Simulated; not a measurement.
# Pb2F2Cl2, PBE with spin-orbit coupling: a self-consistent calculation at fixed positions

Program: an electronic-structure code (development build), plane waves with its own PAW datasets. The cell is a known structure type with other elements put in, at an estimated volume. It was generated, and needn't be a real material.

## Input

Lengths are in Å, energies in eV and positions fractional. Keys for the starting density, mixing and convergence are left out.

```yaml
crystal:
  lattice:
    - [4.128658, 0.0, 0.0]
    - [0.0, 4.128658, 0.0]
    - [0.0, 0.0, 7.496774]
  atoms:
    - { symbol: Pb, position: [0.0, 0.5, 0.195] }
    - { symbol: Pb, position: [0.5, 0.0, 0.805] }
    - { symbol: F, position: [0.0, 0.0, 0.0] }
    - { symbol: F, position: [0.5, 0.5, 0.0] }
    - { symbol: Cl, position: [0.0, 0.5, 0.65] }
    - { symbol: Cl, position: [0.5, 0.0, 0.35] }
kpoints:
  mp_grid: { grid: [4, 4, 3], shift: [0.0, 0.0, 0.0] }
magnetization:
  noncollinear: true
  spin_orbit: true
scf:
  occupations: { method: fermi_dirac, width: 0.0782 }
hamiltonian:
  pseudopotentials: { kind: paw_fr }
  xc: pbe
basis:
  ecutwfc: 420
```

## Result

- Free energy: -27670.4351 eV per cell, -4611.7392 eV per atom (its zero depends on the PAW datasets)
- Energy extrapolated to zero smearing: -27670.4351 eV per cell
- Valence electrons: 56
- k-points at the start of the run: 12
- Spin: spinor wavefunctions, with every site's spin moment under 0.01 μB

Electrons near each atom are the smooth valence density's integral over a sphere (radii in Å: Pb 1.40, F 0.96, Cl 1.28). The spheres may overlap, only waves up to 11 Å⁻¹ are summed, and the values aren't ionic charges.

| Atom | Electrons |
|---|---|
| Pb 1 | 11.73 |
| Pb 2 | 11.73 |
| F 3 | 6.67 |
| F 4 | 6.67 |
| Cl 5 | 6.17 |
| Cl 6 | 6.17 |

Long-wave Fourier components of the smooth valence density, as its integral over the cell times exp(-iG·r), in electrons:

| h k l | d, Å | Re | Im |
|---|---|---|---|
| 0 0 1 | 7.497 | 14.4 | 0.00 |
| 0 0 2 | 3.748 | -4.64 | 0.00 |
| 0 1 1 | 3.616 | 0.00 | 9.28 |
| 0 1 -1 | 3.616 | 0.00 | -9.28 |
| 1 0 1 | 3.616 | 0.00 | -9.28 |
| 1 0 -1 | 3.616 | 0.00 | 9.28 |
| 1 1 0 | 2.919 | -10.4 | 0.00 |
| 1 -1 0 | 2.919 | -10.4 | 0.00 |
| 0 1 2 | 2.775 | 0.00 | 14.6 |
| 0 1 -2 | 2.775 | 0.00 | -14.6 |
| 1 0 2 | 2.775 | 0.00 | -14.6 |
| 1 0 -2 | 2.775 | 0.00 | 14.6 |
| 1 1 1 | 2.720 | 9.38 | 0.00 |
| 1 1 -1 | 2.720 | 9.38 | 0.00 |

This state isn't known to be the ground state.
